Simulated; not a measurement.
# RbSbH4, PBE: a self-consistent calculation at fixed positions

Program: an electronic-structure code (development build), plane waves with its own PAW datasets. The cell is a known structure type with other elements put in, at an estimated volume. It was generated, and needn't be a real material.

## Input

Lengths are in Å, energies in eV and positions fractional. Keys for the starting density, mixing and convergence are left out.

```yaml
crystal:
  lattice:
    - [2.891115, 2.7653, 0.0]
    - [2.891115, -2.7653, 0.0]
    - [0.0, 0.0, -4.211585]
  atoms:
    - { symbol: Rb, position: [0.0, 0.0, 0.0] }
    - { symbol: Sb, position: [0.5, 0.5, 0.5] }
    - { symbol: H, position: [0.501, 0.259, 0.673] }
    - { symbol: H, position: [0.499, 0.741, 0.673] }
    - { symbol: H, position: [0.259, 0.501, 0.327] }
    - { symbol: H, position: [0.741, 0.499, 0.327] }
kpoints:
  mp_grid: { grid: [5, 5, 4], shift: [0.0, 0.0, 0.5] }
magnetization:
  spin_polarized: false
scf:
  occupations: { method: fermi_dirac }
  lower_state_search: "off"
hamiltonian:
  pseudopotentials: { kind: paw }
  xc: pbe
basis:
  ecutwfc: 420
```

## Result

- Free energy: -9793.4854 eV per cell, -1632.2476 eV per atom (its zero depends on the PAW datasets)
- Energy extrapolated to zero smearing: -9793.4512 eV per cell
- Valence electrons: 28
- k-points at the start of the run: 18
- Spin: not polarised

Electrons near each atom are the smooth valence density's integral over a sphere (radii in Å: Rb 1.40, Sb 1.40, H 0.66). The spheres may overlap, only waves up to 11 Å⁻¹ are summed, and the values aren't ionic charges.

| Atom | Electrons |
|---|---|
| Rb 1 | 7.62 |
| Sb 2 | 15.35 |
| H 3 | 1.14 |
| H 4 | 1.14 |
| H 5 | 1.14 |
| H 6 | 1.14 |

Long-wave Fourier components of the smooth valence density, as its integral over the cell times exp(-iG·r), in electrons:

| h k l | d, Å | Re | Im |
|---|---|---|---|
| 0 0 1 | 4.212 | -6.74 | 0.00 |
| 0 1 0 | 3.997 | -6.80 | 0.00 |
| 1 0 0 | 3.997 | -6.80 | 0.00 |
| 0 1 1 | 2.899 | 13.2 | 1.16 |
| 0 1 -1 | 2.899 | 13.2 | -1.16 |
| 1 0 1 | 2.899 | 13.2 | -1.16 |
| 1 0 -1 | 2.899 | 13.2 | 1.16 |
| 1 1 0 | 2.891 | 12.6 | 0.00 |
| 1 -1 0 | 2.765 | 12.1 | 0.00 |
| 1 1 1 | 2.384 | -4.50 | 0.00 |
| 1 1 -1 | 2.384 | -4.50 | 0.00 |
| 1 -1 1 | 2.312 | -4.40 | 0.00 |
| 1 -1 -1 | 2.312 | -4.40 | 0.00 |
| 0 0 2 | 2.106 | 7.15 | 0.00 |

This state isn't known to be the ground state.
